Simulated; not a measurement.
# F11NaFe2Ag, r2SCAN: a self-consistent calculation at fixed positions

Program: an electronic-structure code (development build), plane waves with its own PAW datasets. The cell is disordered. It was generated, and needn't be a real material.

## Input

Lengths are in Å, energies in eV and positions fractional. Keys for the starting density, mixing and convergence are left out.

```yaml
crystal:
  lattice:
    - [6.327214, -0.203825, -0.046218]
    - [0.407728, 5.99932, 0.424872]
    - [-0.495548, -0.071672, 6.328303]
  atoms:
    - { symbol: F, position: [0.496236, 0.046821, 0.767302] }
    - { symbol: F, position: [0.171784, 0.017194, 0.634111] }
    - { symbol: F, position: [0.232683, 0.349209, 0.846377] }
    - { symbol: F, position: [0.480824, 0.301611, 0.543945] }
    - { symbol: Na, position: [0.370686, 0.034416, 0.193512] }
    - { symbol: F, position: [0.870494, 0.00029, 0.926829] }
    - { symbol: F, position: [0.365888, 0.743403, 0.848732] }
    - { symbol: F, position: [0.747235, 0.202204, 0.411611] }
    - { symbol: Fe, position: [0.178195, 0.605761, 0.498699] }
    - { symbol: Fe, position: [0.930362, 0.399093, 0.100656] }
    - { symbol: F, position: [0.738639, 0.267841, 0.751927] }
    - { symbol: F, position: [0.919781, 0.815525, 0.204142] }
    - { symbol: F, position: [0.046721, 0.730314, 0.857257] }
    - { symbol: F, position: [0.523987, 0.424108, 0.977897] }
    - { symbol: Ag, position: [0.685196, 0.697524, 0.59337] }
kpoints:
  mp_grid: { grid: [3, 3, 3], shift: [0.5, 0.0, 0.0] }
magnetization:
  spin_polarized: false
scf:
  occupations: { method: fermi_dirac }
  lower_state_search: "off"
hamiltonian:
  pseudopotentials: { kind: paw }
  xc: r2scan
basis:
  ecutwfc: 500
```

## Result

- Free energy: -26936.5105 eV per cell, -1795.7674 eV per atom (its zero depends on the PAW datasets)
- Energy extrapolated to zero smearing: -26936.2011 eV per cell
- Valence electrons: 137
- k-points at the start of the run: 14
- Spin: not polarised

Electrons near each atom are the smooth valence density's integral over a sphere (radii in Å: F 0.96, Na 1.40, Fe 1.40, Ag 1.40). The spheres may overlap, only waves up to 11 Å⁻¹ are summed, and the values aren't ionic charges.

| Atom | Electrons |
|---|---|
| F 1 | 6.41 |
| F 2 | 6.47 |
| F 3 | 6.51 |
| F 4 | 6.49 |
| Na 5 | 8.04 |
| F 6 | 6.42 |
| F 7 | 6.47 |
| F 8 | 6.51 |
| Fe 9 | 14.47 |
| Fe 10 | 14.42 |
| F 11 | 6.44 |
| F 12 | 6.53 |
| F 13 | 6.50 |
| F 14 | 6.49 |
| Ag 15 | 17.60 |

Long-wave Fourier components of the smooth valence density, as its integral over the cell times exp(-iG·r), in electrons:

| h k l | d, Å | Re | Im |
|---|---|---|---|
| 0 0 1 | 6.315 | -3.52 | 23.5 |
| 1 0 0 | 6.303 | 2.81 | 4.99 |
| 0 1 0 | 6.015 | -9.77 | 3.46 |
| 1 0 -1 | 4.669 | 8.41 | 14.5 |
| 0 1 1 | 4.485 | -3.72 | -11.8 |
| 1 1 0 | 4.441 | -1.06 | 8.61 |
| 1 0 1 | 4.279 | 14.5 | -13.6 |
| 1 -1 0 | 4.267 | -12.8 | -9.20 |
| 0 1 -1 | 4.236 | 10.0 | -13.2 |
| 1 -1 -1 | 3.711 | -0.72 | -8.87 |
| 1 1 -1 | 3.666 | 3.39 | -12.6 |
| 1 1 1 | 3.600 | -2.04 | -1.27 |
| 1 -1 1 | 3.383 | -7.15 | 10.2 |
| 0 0 2 | 3.157 | 9.75 | -10.6 |

This state isn't known to be the ground state.
